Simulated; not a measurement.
# NaAs, r2SCAN: a self-consistent calculation at fixed positions

Program: an electronic-structure code (development build), plane waves with its own PAW datasets. The cell is a known structure type with other elements put in, then strained and with its atoms displaced. It was generated, and needn't be a real material.

## Input

Lengths are in Å, energies in eV and positions fractional. Keys for the starting density, mixing and convergence are left out.

```yaml
crystal:
  lattice:
    - [-0.017438, 2.836546, 2.822861]
    - [2.844805, -0.017361, 2.822784]
    - [2.821881, 2.813544, 0.005564]
  atoms:
    - { symbol: Na, position: [0.980684, 0.027615, 0.009126] }
    - { symbol: As, position: [0.498248, 0.507731, 0.482099] }
kpoints:
  mp_grid: { grid: [6, 6, 6], shift: [0.0, 0.0, 0.5] }
magnetization:
  spin_polarized: false
scf:
  occupations: { method: fermi_dirac, width: 0.0435 }
  lower_state_search: "off"
hamiltonian:
  pseudopotentials: { kind: paw }
  xc: r2scan
basis:
  ecutwfc: 500
```

## Result

- Free energy: -6352.4353 eV per cell, -3176.2176 eV per atom (its zero depends on the PAW datasets)
- Energy extrapolated to zero smearing: -6352.4284 eV per cell
- Valence electrons: 24
- k-points at the start of the run: 108
- Spin: not polarised

Electrons near each atom are the smooth valence density's integral over a sphere (radii in Å: Na 1.40, As 1.40). The spheres may overlap, only waves up to 11 Å⁻¹ are summed, and the values aren't ionic charges.

| Atom | Electrons |
|---|---|
| Na 1 | 8.45 |
| As 2 | 13.75 |

Long-wave Fourier components of the smooth valence density, as the integral over the cell of the density times exp(-iG·r), in electrons:

| h k l | d, Å | Re | Im |
|---|---|---|---|
| 1 0 0 | 3.285 | -3.75 | 0.72 |
| 0 1 0 | 3.285 | -3.79 | -0.68 |
| 1 1 1 | 3.259 | -3.68 | -1.54 |
| 0 0 1 | 3.250 | -3.62 | -1.58 |
| 0 1 1 | 2.842 | 15.9 | -0.86 |
| 1 0 1 | 2.833 | 16.0 | 1.60 |
| 1 1 0 | 2.820 | 16.0 | -0.70 |
| 1 -1 0 | 2.021 | 12.3 | 1.99 |
| 1 2 1 | 2.004 | 12.3 | -1.30 |
| 2 1 1 | 2.001 | 12.4 | 0.68 |
| 1 0 -1 | 2.000 | 12.4 | 0.22 |
| 0 1 -1 | 1.997 | 12.3 | -1.76 |
| 1 1 2 | 1.992 | 12.2 | 0.45 |
| 0 2 1 | 1.719 | -1.73 | -1.94 |

This state isn't known to be the ground state.
